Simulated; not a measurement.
# Sc4Au4, RPBE: a self-consistent calculation at fixed positions

Program: an electronic-structure code (development build), plane waves with its own PAW datasets. The cell is disordered. It was generated, and needn't be a real material.

## Input

Lengths are in Å, energies in eV and positions fractional. Keys for the starting density, mixing and convergence are left out.

```yaml
crystal:
  lattice:
    - [5.564073, 0.116805, 0.360115]
    - [-0.724452, 5.568128, -0.042651]
    - [0.425847, -0.5428, 5.493258]
  atoms:
    - { symbol: Sc, position: [0.287833, 0.256219, 0.238108] }
    - { symbol: Sc, position: [0.906299, 0.186128, 0.854157] }
    - { symbol: Sc, position: [0.139015, 0.725059, 0.5017] }
    - { symbol: Sc, position: [0.556563, 0.816543, 0.098118] }
    - { symbol: Au, position: [0.069314, 0.785194, 0.014433] }
    - { symbol: Au, position: [0.357503, 0.449444, 0.78328] }
    - { symbol: Au, position: [0.53263, 0.061413, 0.567436] }
    - { symbol: Au, position: [0.758648, 0.458327, 0.292298] }
kpoints:
  mp_grid: { grid: [4, 3, 4], shift: [0.0, 0.5, 0.5] }
magnetization:
  spin_polarized: false
scf:
  occupations: { method: fermi_dirac }
  lower_state_search: "off"
hamiltonian:
  pseudopotentials: { kind: paw }
  xc: rpbe
basis:
  ecutwfc: 420
```

## Result

- Free energy: -61217.4017 eV per cell, -7652.1752 eV per atom (its zero depends on the PAW datasets)
- Energy extrapolated to zero smearing: -61217.2737 eV per cell
- Valence electrons: 120
- k-points at the start of the run: 24
- Spin: not polarised

Electrons near each atom are the smooth valence density's integral over a sphere (radii in Å: Sc 1.40, Au 1.40). The spheres may overlap, only waves up to 11 Å⁻¹ are summed, and the values aren't ionic charges.

| Atom | Electrons |
|---|---|
| Sc 1 | 9.55 |
| Sc 2 | 9.51 |
| Sc 3 | 9.59 |
| Sc 4 | 9.61 |
| Au 5 | 18.02 |
| Au 6 | 18.02 |
| Au 7 | 17.97 |
| Au 8 | 17.91 |

Long-wave Fourier components of the smooth valence density, as its integral over the cell times exp(-iG·r), in electrons:

| h k l | d, Å | Re | Im |
|---|---|---|---|
| 0 1 0 | 5.553 | -7.11 | 0.37 |
| 1 0 0 | 5.498 | -7.85 | -7.53 |
| 0 0 1 | 5.455 | 4.96 | -1.57 |
| 1 0 1 | 4.147 | 30.8 | -9.98 |
| 1 -1 0 | 4.105 | -10.7 | -12.7 |
| 0 1 -1 | 4.105 | -8.91 | 6.06 |
| 1 1 0 | 3.736 | 3.37 | 16.2 |
| 0 1 1 | 3.708 | 3.43 | 17.4 |
| 1 0 -1 | 3.646 | 2.73 | 0.66 |
| 1 -1 1 | 3.587 | -4.27 | 9.68 |
| 1 1 1 | 3.110 | -10.8 | 8.21 |
| 1 1 -1 | 3.055 | 33.7 | -11.7 |
| 1 -1 -1 | 3.041 | 35.9 | 5.01 |
| 0 2 0 | 2.777 | -3.17 | 7.82 |

This state isn't known to be the ground state.
